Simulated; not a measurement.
# AgNMn3, r2SCAN: a self-consistent calculation at fixed positions

Program: an electronic-structure code (development build), plane waves with its own PAW datasets. The cell is strained, with displaced atoms. It was generated, and needn't be a real material.

## Input

Lengths are in Å, energies in eV and positions fractional. Keys for the starting density, mixing and convergence are left out.

```yaml
crystal:
  lattice:
    - [4.017006, 0.148124, -0.017303]
    - [0.148124, 3.909474, -0.046484]
    - [-0.017303, -0.046484, 4.001854]
  atoms:
    - { symbol: Ag, position: [0.018064, 0.015016, 0.052325] }
    - { symbol: "N", position: [0.508946, 0.534937, 0.524428] }
    - { symbol: Mn, position: [0.025092, 0.466681, 0.53273] }
    - { symbol: Mn, position: [0.566448, 0.94891, 0.505229] }
    - { symbol: Mn, position: [0.493584, 0.461992, 0.957538] }
kpoints:
  mp_grid: { grid: [5, 5, 5], shift: [0.5, 0.0, 0.5] }
magnetization:
  spin_polarized: false
scf:
  occupations: { method: fermi_dirac, width: 0.1392 }
  lower_state_search: "off"
hamiltonian:
  pseudopotentials: { kind: paw }
  xc: r2scan
basis:
  ecutwfc: 500
```

## Result

- Free energy: -19697.1984 eV per cell, -3939.4397 eV per atom (its zero depends on the PAW datasets)
- Energy extrapolated to zero smearing: -19696.9522 eV per cell
- Valence electrons: 69
- k-points at the start of the run: 63
- Spin: not polarised

Electrons near each atom are the smooth valence density's integral over a sphere (radii in Å: Ag 1.40, N 1.02, Mn 1.40). The spheres may overlap, only waves up to 11 Å⁻¹ are summed, and the values aren't ionic charges.

| Atom | Electrons |
|---|---|
| Ag 1 | 18.28 |
| N 2 | 5.32 |
| Mn 3 | 14.76 |
| Mn 4 | 15.30 |
| Mn 5 | 15.00 |

Long-wave Fourier components of the smooth valence density, as the integral over the cell of the density times exp(-iG·r), in electrons:

| h k l | d, Å | Re | Im |
|---|---|---|---|
| 1 0 0 | 4.008 | -0.19 | 1.04 |
| 0 0 1 | 4.001 | -1.92 | 1.86 |
| 0 1 0 | 3.901 | -0.98 | -2.06 |
| 1 1 0 | 2.906 | 4.60 | -0.19 |
| 1 0 -1 | 2.842 | 4.46 | 0.96 |
| 0 1 -1 | 2.826 | 4.64 | 3.43 |
| 1 0 1 | 2.821 | 4.10 | -9.71 |
| 0 1 1 | 2.761 | 5.48 | -13.7 |
| 1 -1 0 | 2.697 | 7.89 | 8.45 |
| 1 1 -1 | 2.377 | 33.5 | 3.36 |
| 1 1 1 | 2.326 | 30.6 | -1.94 |
| 1 -1 1 | 2.248 | 27.8 | -13.1 |
| 1 -1 -1 | 2.225 | 28.5 | -8.33 |
| 2 0 0 | 2.004 | 29.9 | -9.39 |

This state isn't known to be the ground state. Spin polarisation was switched off, and a magnetic state may lie much lower.
